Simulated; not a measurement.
# Se2CrNa, revPBE0: a self-consistent calculation at fixed positions

Program: an electronic-structure code (development build), plane waves with its own PAW datasets. The cell is a known structure type with other elements put in, then strained and with its atoms displaced. It was generated, and needn't be a real material.

## Input

Lengths are in Å, energies in eV and positions fractional. Keys for the starting density, mixing and convergence are left out.

```yaml
crystal:
  lattice:
    - [-0.016005, 3.565529, -0.056913]
    - [3.172471, -1.796626, 0.021016]
    - [-1.044603, 1.898057, -7.011306]
  atoms:
    - { symbol: Se, position: [0.740707, 0.691639, 0.183165] }
    - { symbol: Se, position: [0.148646, 0.186923, 0.817356] }
    - { symbol: Cr, position: [0.528259, 0.979256, 0.01733], spin: 3.0 }
    - { symbol: Na, position: [0.963252, 0.544687, 0.536399] }
kpoints:
  mp_grid: { grid: [6, 6, 3], shift: [0, 0, 0] }
magnetization:
  spin_polarized: true
scf:
  occupations: { method: fermi_dirac }
hamiltonian:
  pseudopotentials: { kind: paw }
  xc: revpbe0
basis:
  ecutwfc: 420
```

## Result

- Free energy: -15817.8112 eV per cell, -3954.4528 eV per atom (its zero depends on the PAW datasets)
- Energy extrapolated to zero smearing: -15817.8112 eV per cell
- Valence electrons: 55
- k-points at the start of the run: 56
- Spin: collinear
- Total spin moment of the cell: about 3.0 μB

Electrons near each atom are the smooth valence density's integral over a sphere (radii in Å: Se 1.40, Cr 1.40, Na 1.40). The spheres may overlap, only waves up to 11 Å⁻¹ are summed, and the values aren't ionic charges. The spin moments are the program's own, from other spheres that don't overlap.

| Atom | Electrons | Spin moment, μB |
|---|---|---|
| Se 1 | 15.37 | -0.07 |
| Se 2 | 15.37 | -0.04 |
| Cr 3 | 13.72 | 2.64 |
| Na 4 | 8.29 | 0.00 |

Long-wave Fourier components of the smooth valence density, as the integral over the cell of the density times exp(-iG·r), in electrons:

| h k l | d, Å | Re | Im |
|---|---|---|---|
| 0 0 1 | 6.983 | 16.8 | 0.49 |
| 0 0 2 | 3.491 | 0.23 | -5.26 |
| 0 1 0 | 3.131 | 3.37 | 3.27 |
| 1 -1 1 | 3.095 | 1.01 | 5.64 |
| 1 0 0 | 3.047 | 3.17 | 5.34 |
| 0 1 -1 | 3.025 | -2.71 | -5.61 |
| 1 0 1 | 2.991 | 4.80 | 10.1 |
| 1 -1 0 | 2.967 | 6.31 | -1.13 |
| 0 1 1 | 2.715 | 31.7 | 4.00 |
| 1 -1 2 | 2.709 | -31.1 | 4.70 |
| 1 0 -1 | 2.629 | -28.3 | -7.35 |
| 1 0 2 | 2.525 | 7.90 | 5.29 |
| 0 1 -2 | 2.519 | -11.8 | -3.74 |
| 1 -1 -1 | 2.471 | 8.65 | 5.36 |

This state isn't known to be the ground state.
